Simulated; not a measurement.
# Pd2Tm2Ga4, PBE: a self-consistent calculation at fixed positions

Program: an electronic-structure code (development build), plane waves with its own PAW datasets. The cell is a known structure type with other elements put in, then strained and with its atoms displaced. It was generated, and needn't be a real material.

## Input

Lengths are in Å, energies in eV and positions fractional. Keys for the starting density, mixing and convergence are left out.

```yaml
crystal:
  lattice:
    - [4.19292, 0.000359, 0.004745]
    - [2.096045, -4.907374, -0.003269]
    - [-0.007637, -0.00784, -6.757608]
  atoms:
    - { symbol: Pd, position: [0.702451, 0.615079, 0.734154] }
    - { symbol: Pd, position: [0.295068, 0.396331, 0.256412] }
    - { symbol: Tm, position: [0.437626, 0.149198, 0.736751] }
    - { symbol: Tm, position: [0.613201, 0.846956, 0.22591] }
    - { symbol: Ga, position: [0.136634, 0.717397, 0.969764] }
    - { symbol: Ga, position: [0.807226, 0.288067, 0.414539] }
    - { symbol: Ga, position: [0.906448, 0.301834, 0.079045] }
    - { symbol: Ga, position: [0.104184, 0.739315, 0.550398] }
kpoints:
  mp_grid: { grid: [5, 4, 3], shift: [0.0, 0.5, 0.0] }
magnetization:
  spin_polarized: false
scf:
  occupations: { method: fermi_dirac }
  lower_state_search: "off"
hamiltonian:
  pseudopotentials: { kind: paw }
  xc: pbe
basis:
  ecutwfc: 420
```

## Result

- Free energy: -54904.1012 eV per cell, -6863.0126 eV per atom (its zero depends on the PAW datasets)
- Energy extrapolated to zero smearing: -54903.7163 eV per cell
- Valence electrons: 134
- k-points at the start of the run: 30
- Spin: not polarised

Electrons near each atom are the smooth valence density's integral over a sphere (radii in Å: Pd 1.40, Tm 1.40, Ga 1.40). The spheres may overlap, only waves up to 11 Å⁻¹ are summed, and the values aren't ionic charges.

| Atom | Electrons |
|---|---|
| Pd 1 | 17.57 |
| Pd 2 | 17.92 |
| Tm 3 | 20.96 |
| Tm 4 | 21.07 |
| Ga 5 | 12.22 |
| Ga 6 | 12.51 |
| Ga 7 | 12.49 |
| Ga 8 | 12.23 |

Long-wave Fourier components of the smooth valence density, as its integral over the cell times exp(-iG·r), in electrons:

| h k l | d, Å | Re | Im |
|---|---|---|---|
| 0 0 1 | 6.758 | -0.26 | -5.74 |
| 0 1 0 | 4.907 | -9.96 | 1.80 |
| 0 1 1 | 3.975 | -3.45 | 6.40 |
| 0 1 -1 | 3.966 | 3.31 | -0.26 |
| 1 0 0 | 3.856 | -10.9 | 6.12 |
| 1 1 0 | 3.856 | -20.1 | 6.15 |
| 0 0 2 | 3.379 | -31.1 | -11.1 |
| 1 0 -1 | 3.353 | -0.40 | 1.88 |
| 1 1 -1 | 3.350 | -3.87 | -2.97 |
| 1 1 1 | 3.347 | -5.15 | -5.67 |
| 1 0 1 | 3.345 | 6.34 | -8.24 |
| 0 1 2 | 2.786 | 1.26 | 3.17 |
| 0 1 -2 | 2.780 | -11.1 | 8.97 |
| 1 -1 0 | 2.580 | -12.6 | -3.16 |

This state isn't known to be the ground state.
